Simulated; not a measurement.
# ZnCl3O, PBE: a self-consistent calculation at fixed positions

Program: an electronic-structure code (development build), plane waves with its own PAW datasets. The system is an isolated atom, molecule or cluster in a periodic box.

## Input

Lengths are in Å, energies in eV and positions fractional. Keys for the starting density, mixing and convergence are left out.

```yaml
crystal:
  lattice:
    - [11.438614, 0.0, 0.0]
    - [0.0, 11.324955, 0.0]
    - [0.0, 0.0, 11.614023]
  atoms:
    - { symbol: Zn, position: [0.462931027, 0.493019661, 0.538010717] }
    - { symbol: Cl, position: [0.360834172, 0.63554444, 0.595729274] }
    - { symbol: Cl, position: [0.639165828, 0.490724133, 0.64461558] }
    - { symbol: Cl, position: [0.518968752, 0.503854374, 0.35538442] }
    - { symbol: O, position: [0.400775677, 0.36445556, 0.557787627] }
kpoints:
  mp_grid: { grid: [1, 1, 1], shift: [0.0, 0.0, 0.0] }
magnetization:
  spin_polarized: true
scf:
  occupations: { method: fermi_dirac }
hamiltonian:
  pseudopotentials: { kind: paw }
  xc: pbe
basis:
  ecutwfc: 420
```

## Result

- Free energy: -7121.1959 eV per cell, -1424.2392 eV per atom (its zero depends on the PAW datasets)
- Energy extrapolated to zero smearing: -7121.0536 eV per cell
- Valence electrons: 39
- k-points at the start of the run: 1
- Spin: collinear
- Total spin moment of the cell: about 3.0 μB

Electrons near each atom are the smooth valence density's integral over a sphere (radii in Å: Zn 1.40, Cl 1.28, O 0.95). The spheres may overlap, only waves up to 11 Å⁻¹ are summed, and the values aren't ionic charges. The spin moments are the program's own, from other spheres that don't overlap.

| Atom | Electrons | Spin moment, μB |
|---|---|---|
| Zn 1 | 12.52 | 0.21 |
| Cl 2 | 6.15 | 0.24 |
| Cl 3 | 6.01 | 0.39 |
| Cl 4 | 6.07 | 0.31 |
| O 5 | 5.38 | 1.03 |

Long-wave Fourier components of the smooth valence density, as its integral over the cell times exp(-iG·r), in electrons:

| h k l | d, Å | Re | Im |
|---|---|---|---|
| 0 0 1 | 11.614 | -30.4 | 8.59 |
| 1 0 0 | 11.439 | -31.1 | -5.27 |
| 0 1 0 | 11.325 | -33.1 | -0.12 |
| 1 0 1 | 8.150 | 25.9 | 1.41 |
| 1 0 -1 | 8.150 | 23.3 | 10.9 |
| 0 1 1 | 8.108 | 24.9 | -5.64 |
| 0 1 -1 | 8.108 | 26.2 | 7.01 |
| 1 1 0 | 8.048 | 28.2 | 3.33 |
| 1 -1 0 | 8.048 | 25.6 | 1.37 |
| 1 1 1 | 6.615 | -21.7 | -0.30 |
| 1 1 -1 | 6.615 | -21.8 | -9.52 |
| 1 -1 1 | 6.615 | -20.6 | -0.36 |
| 1 -1 -1 | 6.615 | -20.5 | -4.39 |
| 0 0 2 | 5.807 | 12.7 | -13.8 |

This state isn't known to be the ground state.
